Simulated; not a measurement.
# Tm2H6N6Cd2O4, a composed functional: a self-consistent calculation at fixed positions

Program: an electronic-structure code (development build), plane waves with its own PAW datasets. The cell is a stack of two films. It was generated, and needn't be a real material.

## Input

Lengths are in Å, energies in eV and positions fractional. Keys for the starting density, mixing and convergence are left out.

```yaml
crystal:
  lattice:
    - [3.471927, 0.044706, -0.030681]
    - [-0.070766, -5.642993, -0.006381]
    - [-0.082751, 0.010872, 9.587738]
  atoms:
    - { symbol: Tm, position: [0.887973, 0.655834, 0.499251], spin: 2.0 }
    - { symbol: Tm, position: [0.410359, 0.656873, 0.102391], spin: -2.0 }
    - { symbol: H, position: [0.90702, 0.168117, 0.47285], spin: 0.0 }
    - { symbol: H, position: [0.409913, 0.383397, 0.377492], spin: 0.0 }
    - { symbol: H, position: [0.904541, 0.375376, 0.20774], spin: 0.0 }
    - { symbol: H, position: [0.394713, 0.146519, 0.125431], spin: 0.0 }
    - { symbol: H, position: [0.904379, 0.93145, 0.213603], spin: 0.0 }
    - { symbol: H, position: [0.412814, 0.950693, 0.386149], spin: 0.0 }
    - { symbol: "N", position: [0.894784, 0.271315, 0.53296], spin: 0.0 }
    - { symbol: "N", position: [0.395943, 0.51028, 0.342446], spin: 0.0 }
    - { symbol: "N", position: [0.914419, 0.39095, 0.113016], spin: 0.0 }
    - { symbol: "N", position: [0.398034, 0.040473, 0.066226], spin: 0.0 }
    - { symbol: "N", position: [0.890146, 0.815238, 0.249597], spin: 0.0 }
    - { symbol: "N", position: [0.405084, 0.91394, 0.487526], spin: 0.0 }
    - { symbol: Cd, position: [0.63384, 0.005415, 0.708015], spin: 0.0 }
    - { symbol: Cd, position: [0.122328, 0.503635, 0.87571], spin: 0.0 }
    - { symbol: O, position: [0.11812, 0.251587, 0.704131], spin: 0.0 }
    - { symbol: O, position: [0.630002, 0.750289, 0.877983], spin: 0.0 }
    - { symbol: O, position: [0.115367, 0.749253, 0.700544], spin: 0.0 }
    - { symbol: O, position: [0.61407, 0.248357, 0.879187], spin: 0.0 }
kpoints:
  mp_grid: { grid: [5, 3, 2], shift: [0.0, 0.0, 0.0] }
magnetization:
  spin_polarized: true
scf:
  occupations: { method: cold, width: 0.1656 }
hamiltonian:
  pseudopotentials: { kind: paw }
  xc: { exchange: { rpbe: 0.35, rpw86: 0.65 }, correlation: pbesol }
basis:
  ecutwfc: 420
```

## Result

- Free energy: -47238.1770 eV per cell, -2361.9088 eV per atom (its zero depends on the PAW datasets)
- Energy extrapolated to zero smearing: -47238.1865 eV per cell
- Valence electrons: 146
- k-points at the start of the run: 16
- Spin: collinear
- Total spin moment of the cell: about -2.0 μB

Electrons near each atom are the smooth valence density's integral over a sphere (radii in Å: Tm 1.40, H 0.66, N 1.02, Cd 1.40, O 0.95). The spheres may overlap, only waves up to 11 Å⁻¹ are summed, and the values aren't ionic charges. The spin moments are the program's own, from other spheres that don't overlap.

| Atom | Electrons | Spin moment, μB |
|---|---|---|
| Tm 1 | 21.13 | 1.77 |
| Tm 2 | 21.15 | -1.75 |
| H 3 | 1.43 | 0.00 |
| H 4 | 1.52 | 0.00 |
| H 5 | 1.19 | 0.00 |
| H 6 | 1.43 | 0.00 |
| H 7 | 1.68 | 0.00 |
| H 8 | 1.01 | 0.00 |
| N 9 | 5.08 | -0.03 |
| N 10 | 5.14 | -0.03 |
| N 11 | 5.04 | -0.07 |
| N 12 | 4.91 | 0.11 |
| N 13 | 5.19 | -0.02 |
| N 14 | 5.00 | -0.08 |
| Cd 15 | 19.04 | -0.07 |
| Cd 16 | 19.02 | -0.05 |
| O 17 | 5.49 | -0.17 |
| O 18 | 5.56 | -0.41 |
| O 19 | 5.63 | -0.29 |
| O 20 | 5.45 | -0.45 |

Long-wave Fourier components of the smooth valence density, as its integral over the cell times exp(-iG·r), in electrons:

| h k l | d, Å | Re | Im |
|---|---|---|---|
| 0 0 1 | 9.587 | 3.94 | 20.6 |
| 0 1 0 | 5.642 | -19.6 | 29.8 |
| 0 1 -1 | 4.868 | -25.8 | -16.1 |
| 0 1 1 | 4.857 | -1.54 | 8.46 |
| 0 0 2 | 4.793 | 7.07 | -9.47 |
| 0 1 -2 | 3.658 | -28.1 | 28.4 |
| 0 1 2 | 3.648 | -12.4 | -4.12 |
| 1 0 0 | 3.471 | -0.42 | 2.89 |
| 1 0 -1 | 3.282 | -12.3 | -28.0 |
| 1 0 1 | 3.245 | -25.6 | -12.4 |
| 0 0 3 | 3.196 | -25.3 | -17.0 |
| 1 -1 0 | 2.990 | -22.4 | 19.3 |
| 1 1 0 | 2.923 | -21.1 | 12.7 |
| 1 -1 -1 | 2.866 | 1.51 | 43.2 |

This state isn't known to be the ground state. An open f shell has many self-consistent states, and a run often ends in a higher one.
